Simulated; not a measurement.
# Mo2Se4, HSE06: a self-consistent calculation at fixed positions

Program: an electronic-structure code (development build), plane waves with its own PAW datasets. The cell is a known structure type with other elements put in, at an estimated volume. It was generated, and needn't be a real material.

## Input

Lengths are in Å, energies in eV and positions fractional. Keys for the starting density, mixing and convergence are left out.

```yaml
crystal:
  lattice:
    - [1.686538, 2.921165, 0.0]
    - [-1.686538, 2.921165, 0.0]
    - [0.0, 0.0, 13.117638]
  atoms:
    - { symbol: Mo, position: [0.3333, 0.3334, 0.25], spin: 2.0 }
    - { symbol: Mo, position: [0.6666, 0.6667, 0.75], spin: 2.0 }
    - { symbol: Se, position: [0.3333, 0.3334, 0.623], spin: 0.0 }
    - { symbol: Se, position: [0.6666, 0.6667, 0.123], spin: 0.0 }
    - { symbol: Se, position: [0.3333, 0.3334, 0.877], spin: 0.0 }
    - { symbol: Se, position: [0.6667, 0.6667, 0.377], spin: 0.0 }
kpoints:
  mp_grid: { grid: [4, 4, 1], shift: [0, 0, 0] }
magnetization:
  spin_polarized: true
scf:
  occupations: { method: fermi_dirac }
hamiltonian:
  pseudopotentials: { kind: paw }
  xc: hse06
basis:
  ecutwfc: 420
```

## Result

The hybrid ran on the mesh above. Its free energy and density were then corrected to a 6×6×2 mesh, by adding the change that a PBE run showed between the two meshes.

- Free energy: -31802.1160 eV per cell, -5300.3527 eV per atom (its zero depends on the PAW datasets)
- Valence electrons: 92
- k-points at the start of the run: 10
- Spin: collinear, with every site's spin moment under 0.01 μB

Electrons near each atom are the smooth valence density's integral over a sphere (radii in Å: Mo 1.40, Se 1.40). The spheres may overlap, only waves up to 11 Å⁻¹ are summed, and the values aren't ionic charges.

| Atom | Electrons |
|---|---|
| Mo 1 | 12.68 |
| Mo 2 | 12.68 |
| Se 3 | 15.11 |
| Se 4 | 15.11 |
| Se 5 | 15.11 |
| Se 6 | 15.11 |

Long-wave Fourier components of the smooth valence density, as its integral over the cell times exp(-iG·r), in electrons:

| h k l | d, Å | Re | Im |
|---|---|---|---|
| 0 0 2 | 6.559 | -22.8 | 0.00 |
| 0 0 4 | 3.279 | -29.1 | 0.00 |
| 0 1 0 | 2.921 | -28.9 | 0.01 |
| 1 0 0 | 2.921 | -28.8 | -0.01 |
| 1 1 0 | 2.921 | -28.8 | 0.00 |
| 0 1 1 | 2.851 | 12.9 | 0.00 |
| 0 1 -1 | 2.851 | -12.9 | 0.00 |
| 1 0 1 | 2.851 | 12.9 | 0.00 |
| 1 0 -1 | 2.851 | -12.9 | 0.00 |
| 1 1 1 | 2.851 | -12.9 | 0.00 |
| 1 1 -1 | 2.851 | 12.9 | -0.01 |
| 0 1 2 | 2.668 | 6.12 | 0.00 |
| 0 1 -2 | 2.668 | 6.12 | 0.00 |
| 1 0 2 | 2.668 | 6.12 | 0.01 |

This state isn't known to be the ground state.
